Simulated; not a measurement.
# Au2Sb4La2, a composed functional: a self-consistent calculation at fixed positions

Program: an electronic-structure code (development build), plane waves with its own PAW datasets. The cell is strained, with displaced atoms. It was generated, and needn't be a real material.

## Input

Lengths are in Å, energies in eV and positions fractional. Keys for the starting density, mixing and convergence are left out.

```yaml
crystal:
  lattice:
    - [4.512524, 0.06579, -0.057557]
    - [0.06579, 4.460695, -0.047084]
    - [-0.135354, -0.110725, 10.680464]
  atoms:
    - { symbol: Au, position: [0.763758, 0.233857, 0.006556] }
    - { symbol: Au, position: [0.231943, 0.704937, 0.979798] }
    - { symbol: Sb, position: [0.241455, 0.262037, 0.174437] }
    - { symbol: Sb, position: [0.778953, 0.705299, 0.841101] }
    - { symbol: La, position: [0.234531, 0.215739, 0.754789] }
    - { symbol: La, position: [0.798211, 0.780095, 0.244701] }
    - { symbol: Sb, position: [0.765361, 0.268493, 0.489225] }
    - { symbol: Sb, position: [0.234858, 0.760414, 0.493381] }
kpoints:
  mp_grid: { grid: [3, 3, 1], shift: [0, 0, 0] }
magnetization:
  spin_polarized: false
scf:
  occupations: { method: methfessel_paxton, width: 0.039 }
hamiltonian:
  pseudopotentials: { kind: paw }
  xc:
    exchange: pbe
    correlation: pbe
    exx: { coeff: 0.364, omega: 0.282 }
basis:
  ecutwfc: 420
```

## Result

The hybrid ran on the mesh above. Its free energy and density were then corrected to a 4×4×2 mesh, by adding the change that a PBE run showed between the two meshes.

- Free energy: -64789.6386 eV per cell, -8098.7048 eV per atom (its zero depends on the PAW datasets)
- Valence electrons: 120
- k-points at the start of the run: 5
- Spin: not polarised

Electrons near each atom are the smooth valence density's integral over a sphere (radii in Å: Au 1.40, Sb 1.40, La 1.40). The spheres may overlap, only waves up to 11 Å⁻¹ are summed, and the values aren't ionic charges.

| Atom | Electrons |
|---|---|
| Au 1 | 17.91 |
| Au 2 | 17.99 |
| Sb 3 | 13.20 |
| Sb 4 | 13.32 |
| La 5 | 8.11 |
| La 6 | 8.16 |
| Sb 7 | 13.03 |
| Sb 8 | 13.04 |

Long-wave Fourier components of the smooth valence density, as its integral over the cell times exp(-iG·r), in electrons:

| h k l | d, Å | Re | Im |
|---|---|---|---|
| 0 0 1 | 10.676 | 22.7 | -0.72 |
| 0 0 2 | 5.338 | 28.8 | 6.58 |
| 1 0 0 | 4.510 | 10.7 | -0.37 |
| 0 1 0 | 4.459 | -4.68 | -0.82 |
| 1 0 -1 | 4.192 | 6.68 | 1.05 |
| 0 1 -1 | 4.144 | 5.61 | 2.24 |
| 1 0 1 | 4.118 | -2.31 | 0.95 |
| 0 1 1 | 4.085 | -13.5 | -2.20 |
| 0 0 3 | 3.559 | -15.0 | 3.08 |
| 1 0 -2 | 3.488 | 13.9 | 0.66 |
| 0 1 -2 | 3.457 | 16.7 | 4.08 |
| 1 0 2 | 3.403 | -10.8 | 3.85 |
| 0 1 2 | 3.388 | -22.5 | -1.99 |
| 1 1 0 | 3.218 | 15.8 | 3.32 |

This state isn't known to be the ground state.
